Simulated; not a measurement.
# NiZr7O16, PBEsol +U: a self-consistent calculation at fixed positions

Program: an electronic-structure code (development build), plane waves with its own PAW datasets. The cell is a crystal's, with a point defect. It was generated, and needn't be a real material.

## Input

Lengths are in Å, energies in eV and positions fractional. Keys for the starting density, mixing and convergence are left out.

```yaml
crystal:
  lattice:
    - [0.0, 5.09105053, 5.09105053]
    - [5.09105053, 0.0, 5.09105053]
    - [5.09105053, 5.09105053, 0.0]
  atoms:
    - { symbol: Ni, position: [0.0, 0.0, 0.0], spin: 3.0 }
    - { symbol: Zr, position: [0.0, 0.0, 0.5] }
    - { symbol: Zr, position: [0.0, 0.5, 0.0] }
    - { symbol: Zr, position: [0.0, 0.5, 0.5] }
    - { symbol: Zr, position: [0.5, 0.0, 0.0] }
    - { symbol: Zr, position: [0.5, 0.0, 0.5] }
    - { symbol: Zr, position: [0.5, 0.5, 0.0] }
    - { symbol: Zr, position: [0.5, 0.5, 0.5] }
    - { symbol: O, position: [0.125, 0.125, 0.125] }
    - { symbol: O, position: [0.125, 0.125, 0.625] }
    - { symbol: O, position: [0.125, 0.625, 0.125] }
    - { symbol: O, position: [0.125, 0.625, 0.625] }
    - { symbol: O, position: [0.625, 0.125, 0.125] }
    - { symbol: O, position: [0.625, 0.125, 0.625] }
    - { symbol: O, position: [0.625, 0.625, 0.125] }
    - { symbol: O, position: [0.625, 0.625, 0.625] }
    - { symbol: O, position: [0.375, 0.375, 0.375] }
    - { symbol: O, position: [0.375, 0.375, 0.875] }
    - { symbol: O, position: [0.375, 0.875, 0.375] }
    - { symbol: O, position: [0.375, 0.875, 0.875] }
    - { symbol: O, position: [0.875, 0.375, 0.375] }
    - { symbol: O, position: [0.875, 0.375, 0.875] }
    - { symbol: O, position: [0.875, 0.875, 0.375] }
    - { symbol: O, position: [0.875, 0.875, 0.875] }
kpoints:
  mp_grid: { grid: [3, 3, 3], shift: [0.0, 0.0, 0.0] }
magnetization:
  spin_polarized: true
scf:
  occupations: { method: gaussian, width: 0.0409 }
hamiltonian:
  pseudopotentials: { kind: paw }
  xc: pbesol
  hubbard:
    projectors: all-electron-ortho-atomic
    sites: [{ species: Ni, l: d, u_eff: 3.61 }]
basis:
  ecutwfc: 420
total_charge: -1
```

## Result

- Free energy: -43697.1418 eV per cell, -1820.7142 eV per atom (its zero depends on the PAW datasets)
- Energy extrapolated to zero smearing: -43697.1418 eV per cell
- Valence electrons: 199
- k-points at the start of the run: 4
- Spin: collinear
- Total spin moment of the cell: about 3.0 μB

Electrons near each atom are the smooth valence density's integral over a sphere (radii in Å: Ni 1.38, Zr 1.40, O 0.95). The spheres may overlap, only waves up to 11 Å⁻¹ are summed, and the values aren't ionic charges. The spin moments are the program's own, from other spheres that don't overlap.

| Atom | Electrons | Spin moment, μB |
|---|---|---|
| Ni 1 | 17.21 | 1.86 |
| Zr 2 | 10.23 | 0.00 |
| Zr 3 | 10.23 | 0.00 |
| Zr 4 | 10.23 | 0.00 |
| Zr 5 | 10.23 | 0.00 |
| Zr 6 | 10.23 | 0.00 |
| Zr 7 | 10.23 | 0.00 |
| Zr 8 | 10.21 | 0.01 |
| O 9 | 5.72 | 0.12 |
| O 10 | 5.72 | 0.12 |
| O 11 | 5.72 | 0.12 |
| O 12 | 5.79 | 0.01 |
| O 13 | 5.72 | 0.12 |
| O 14 | 5.79 | 0.01 |
| O 15 | 5.79 | 0.01 |
| O 16 | 5.79 | 0.01 |
| O 17 | 5.79 | 0.01 |
| O 18 | 5.79 | 0.01 |
| O 19 | 5.79 | 0.01 |
| O 20 | 5.72 | 0.12 |
| O 21 | 5.79 | 0.01 |
| O 22 | 5.72 | 0.12 |
| O 23 | 5.72 | 0.12 |
| O 24 | 5.72 | 0.12 |

Eigenvalues of the Hubbard occupation matrices (spin up; spin down):

- Ni 1 3d: 1.00 1.00 1.00 1.00 1.00; 0.39 0.39 0.39 1.00 1.00

Long-wave Fourier components of the smooth valence density, as its integral over the cell times exp(-iG·r), in electrons:

| h k l | d, Å | Re | Im |
|---|---|---|---|
| 0 0 1 | 5.879 | 6.91 | 0.00 |
| 0 1 0 | 5.879 | 6.91 | 0.00 |
| 1 0 0 | 5.879 | 6.91 | 0.00 |
| 1 1 1 | 5.879 | 6.91 | 0.00 |
| 0 1 1 | 5.091 | 7.04 | 0.00 |
| 1 0 1 | 5.091 | 7.04 | 0.00 |
| 1 1 0 | 5.091 | 7.04 | 0.00 |
| 1 2 1 | 3.600 | 7.38 | 0.00 |
| 2 1 1 | 3.600 | 7.38 | 0.00 |
| 0 1 -1 | 3.600 | 7.38 | 0.00 |
| 1 0 -1 | 3.600 | 7.38 | 0.00 |
| 1 1 2 | 3.600 | 7.38 | 0.00 |
| 1 -1 0 | 3.600 | 7.38 | 0.00 |
| 0 1 2 | 3.070 | 7.52 | 0.00 |

This state isn't known to be the ground state.
